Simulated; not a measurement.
# Ta2Al6, a composed functional: a self-consistent calculation at fixed positions

Program: an electronic-structure code (development build), plane waves with its own PAW datasets. The cell is strained, with displaced atoms. It was generated, and needn't be a real material.

## Input

Lengths are in Å, energies in eV and positions fractional. Keys for the starting density, mixing and convergence are left out.

```yaml
crystal:
  lattice:
    - [-1.916656, 5.875515, 4.371075]
    - [3.945049, -0.03329, 0.095177]
    - [1.850075, 1.940981, -4.377376]
  atoms:
    - { symbol: Ta, position: [0.223093, 0.456447, 0.322161] }
    - { symbol: Ta, position: [0.744492, 0.533861, 0.75201] }
    - { symbol: Al, position: [0.010507, 0.018379, 0.980736] }
    - { symbol: Al, position: [0.536306, 0.937472, 0.548228] }
    - { symbol: Al, position: [0.347553, 0.13588, 0.825619] }
    - { symbol: Al, position: [0.877517, 0.208361, 0.373362] }
    - { symbol: Al, position: [0.096317, 0.682866, 0.587697] }
    - { symbol: Al, position: [0.630959, 0.685099, 0.156547] }
kpoints:
  mp_grid: { grid: [3, 5, 4], shift: [0.5, 0.0, 0.5] }
magnetization:
  spin_polarized: false
scf:
  occupations: { method: fermi_dirac }
  lower_state_search: "off"
hamiltonian:
  pseudopotentials: { kind: paw }
  xc: { exchange: r2scan, correlation: pbesol }
basis:
  ecutwfc: 500
```

## Result

- Free energy: -23166.2320 eV per cell, -2895.7790 eV per atom (its zero depends on the PAW datasets)
- Energy extrapolated to zero smearing: -23166.2138 eV per cell
- Valence electrons: 44
- k-points at the start of the run: 30
- Spin: not polarised

Electrons near each atom are the smooth valence density's integral over a sphere (radii in Å: Ta 1.40, Al 1.40). The spheres may overlap, only waves up to 11 Å⁻¹ are summed, and the values aren't ionic charges.

| Atom | Electrons |
|---|---|
| Ta 1 | 11.35 |
| Ta 2 | 11.35 |
| Al 3 | 2.22 |
| Al 4 | 2.43 |
| Al 5 | 2.23 |
| Al 6 | 2.39 |
| Al 7 | 2.54 |
| Al 8 | 2.14 |

Long-wave Fourier components of the smooth valence density, as its integral over the cell times exp(-iG·r), in electrons:

| h k l | d, Å | Re | Im |
|---|---|---|---|
| 1 0 0 | 7.146 | 2.27 | 0.62 |
| 0 0 1 | 4.707 | -5.06 | 1.45 |
| 1 0 -1 | 4.420 | 14.0 | 5.89 |
| 0 1 0 | 3.666 | -13.9 | -0.01 |
| 1 0 1 | 3.575 | -13.6 | 1.61 |
| 2 0 0 | 3.573 | -13.7 | -3.83 |
| 1 -1 -1 | 3.537 | -13.5 | -5.00 |
| 1 -1 0 | 3.504 | 2.81 | 0.57 |
| 0 1 1 | 3.402 | 0.05 | 0.47 |
| 2 0 -1 | 3.220 | 4.50 | 2.16 |
| 1 1 0 | 3.063 | -4.45 | -1.13 |
| 2 -1 -1 | 2.980 | -1.02 | -0.37 |
| 2 -1 0 | 2.799 | 11.0 | 2.30 |
| 1 1 1 | 2.752 | 11.4 | -2.05 |

This state isn't known to be the ground state.
